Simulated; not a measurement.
# Ba2Ti2O6, r2SCAN: a self-consistent calculation at fixed positions

Program: an electronic-structure code (development build), plane waves with its own PAW datasets. The cell matches entry 9014756 of the Crystallography Open Database, at 0.994 times its volume per atom.

## Input

Lengths are in Å, energies in eV and positions fractional. Keys for the starting density, mixing and convergence are left out.

```yaml
crystal:
  lattice:
    - [7.99317967, 0.0, 0.0]
    - [0.01032061, 3.99657985, 0.0]
    - [0.01032061, 0.01030064, 3.99655989]
  atoms:
    - { symbol: Ba, position: [0.0, 0.0, 0.0] }
    - { symbol: Ba, position: [0.5, 0.0, 0.0] }
    - { symbol: Ti, position: [0.243, 0.486, 0.486] }
    - { symbol: Ti, position: [0.743, 0.486, 0.486] }
    - { symbol: O, position: [0.2542, 0.5084, 0.0185] }
    - { symbol: O, position: [0.7542, 0.5084, 0.0185] }
    - { symbol: O, position: [0.00925, 0.5084, 0.5084] }
    - { symbol: O, position: [0.50925, 0.5084, 0.5084] }
    - { symbol: O, position: [0.2542, 0.0185, 0.5084] }
    - { symbol: O, position: [0.7542, 0.0185, 0.5084] }
kpoints:
  mp_grid: { grid: [3, 5, 5], shift: [0.5, 0.0, 0.0] }
magnetization:
  spin_polarized: false
scf:
  occupations: { method: fermi_dirac, width: 0.0258 }
hamiltonian:
  pseudopotentials: { kind: paw }
  xc: r2scan
basis:
  ecutwfc: 500
```

## Result

- Free energy: -20367.6503 eV per cell, -2036.7650 eV per atom (its zero depends on the PAW datasets)
- Energy extrapolated to zero smearing: -20367.6503 eV per cell
- Valence electrons: 80
- k-points at the start of the run: 24
- Spin: not polarised

Electrons near each atom are the smooth valence density's integral over a sphere (radii in Å: Ba 1.40, Ti 1.40, O 0.95). The spheres may overlap, only waves up to 11 Å⁻¹ are summed, and the values aren't ionic charges.

| Atom | Electrons |
|---|---|
| Ba 1 | 7.44 |
| Ba 2 | 7.44 |
| Ti 3 | 11.92 |
| Ti 4 | 11.92 |
| O 5 | 5.76 |
| O 6 | 5.76 |
| O 7 | 5.76 |
| O 8 | 5.76 |
| O 9 | 5.76 |
| O 10 | 5.76 |

Long-wave Fourier components of the smooth valence density, as its integral over the cell times exp(-iG·r), in electrons:

| h k l | d, Å | Re | Im |
|---|---|---|---|
| 2 0 0 | 3.997 | -17.0 | -1.67 |
| 0 1 0 | 3.997 | -17.0 | -1.67 |
| 0 0 1 | 3.997 | -17.0 | -1.67 |
| 0 1 1 | 2.830 | 11.0 | 4.51 |
| 2 0 1 | 2.830 | 11.0 | 4.51 |
| 2 1 0 | 2.830 | 11.0 | 4.51 |
| 2 0 -1 | 2.822 | 11.0 | 0.00 |
| 2 -1 0 | 2.822 | 11.0 | 0.00 |
| 0 1 -1 | 2.822 | 11.0 | 0.00 |
| 2 1 1 | 2.313 | 14.1 | -7.92 |
| 2 -1 -1 | 2.305 | 14.1 | 2.65 |
| 2 1 -1 | 2.305 | 14.1 | -2.65 |
| 2 -1 1 | 2.305 | 14.1 | -2.65 |
| 4 0 0 | 1.998 | 29.3 | -1.09 |

This state isn't known to be the ground state.
